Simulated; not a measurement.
# Cs2TeBr6, r2SCAN with spin-orbit coupling: a self-consistent calculation at fixed positions

Program: an electronic-structure code (development build), plane waves with its own PAW datasets. The cell is strained, with displaced atoms. It was generated, and needn't be a real material.

## Input

Lengths are in Å, energies in eV and positions fractional. Keys for the starting density, mixing and convergence are left out.

```yaml
crystal:
  lattice:
    - [-0.039453, 5.496145, 5.409174]
    - [5.358932, 0.0456, 5.32412]
    - [5.353623, 5.405783, 0.050909]
  atoms:
    - { symbol: Cs, position: [0.252652, 0.235232, 0.242328] }
    - { symbol: Cs, position: [0.74029, 0.762789, 0.755441] }
    - { symbol: Te, position: [0.995412, 0.007847, 0.991853] }
    - { symbol: Br, position: [0.768546, 0.235324, 0.232976] }
    - { symbol: Br, position: [0.229087, 0.76206, 0.240281] }
    - { symbol: Br, position: [0.236767, 0.760863, 0.778446] }
    - { symbol: Br, position: [0.765389, 0.222866, 0.771437] }
    - { symbol: Br, position: [0.224332, 0.249484, 0.763304] }
    - { symbol: Br, position: [0.759597, 0.75231, 0.251736] }
kpoints:
  mp_grid: { grid: [3, 3, 3], shift: [0.0, 0.0, 0.5] }
magnetization:
  noncollinear: true
  spin_orbit: true
scf:
  occupations: { method: gaussian, width: 0.0589 }
hamiltonian:
  pseudopotentials: { kind: paw_fr }
  xc: r2scan
basis:
  ecutwfc: 500
```

## Result

- Free energy: -35075.9871 eV per cell, -3897.3319 eV per atom (its zero depends on the PAW datasets)
- Energy extrapolated to zero smearing: -35075.9871 eV per cell
- Valence electrons: 76
- k-points at the start of the run: 14
- Spin: spinor wavefunctions, with every site's spin moment under 0.01 μB

Electrons near each atom are the smooth valence density's integral over a sphere (radii in Å: Cs 1.40, Te 1.40, Br 1.40). The spheres may overlap, only waves up to 11 Å⁻¹ are summed, and the values aren't ionic charges.

| Atom | Electrons |
|---|---|
| Cs 1 | 6.68 |
| Cs 2 | 6.68 |
| Te 3 | 14.19 |
| Br 4 | 6.18 |
| Br 5 | 6.15 |
| Br 6 | 6.20 |
| Br 7 | 6.21 |
| Br 8 | 6.17 |
| Br 9 | 6.14 |

Long-wave Fourier components of the smooth valence density, as the integral over the cell of the density times exp(-iG·r), in electrons:

| h k l | d, Å | Re | Im |
|---|---|---|---|
| 1 0 0 | 6.296 | 16.8 | 0.44 |
| 1 1 1 | 6.235 | 15.8 | 0.29 |
| 0 1 0 | 6.165 | 17.1 | -0.47 |
| 0 0 1 | 6.158 | 17.2 | 0.43 |
| 1 0 1 | 5.427 | 11.7 | 0.35 |
| 0 1 1 | 5.376 | 11.8 | -0.34 |
| 1 1 0 | 5.340 | 11.5 | -0.45 |
| 2 1 1 | 3.855 | 11.9 | -0.06 |
| 1 -1 0 | 3.835 | 11.7 | 1.92 |
| 1 1 2 | 3.804 | 11.8 | 1.53 |
| 1 0 -1 | 3.800 | 11.8 | -0.61 |
| 1 2 1 | 3.777 | 11.4 | 1.04 |
| 0 1 -1 | 3.759 | 11.5 | -1.72 |
| 2 0 1 | 3.297 | 9.56 | 1.14 |

This state isn't known to be the ground state.
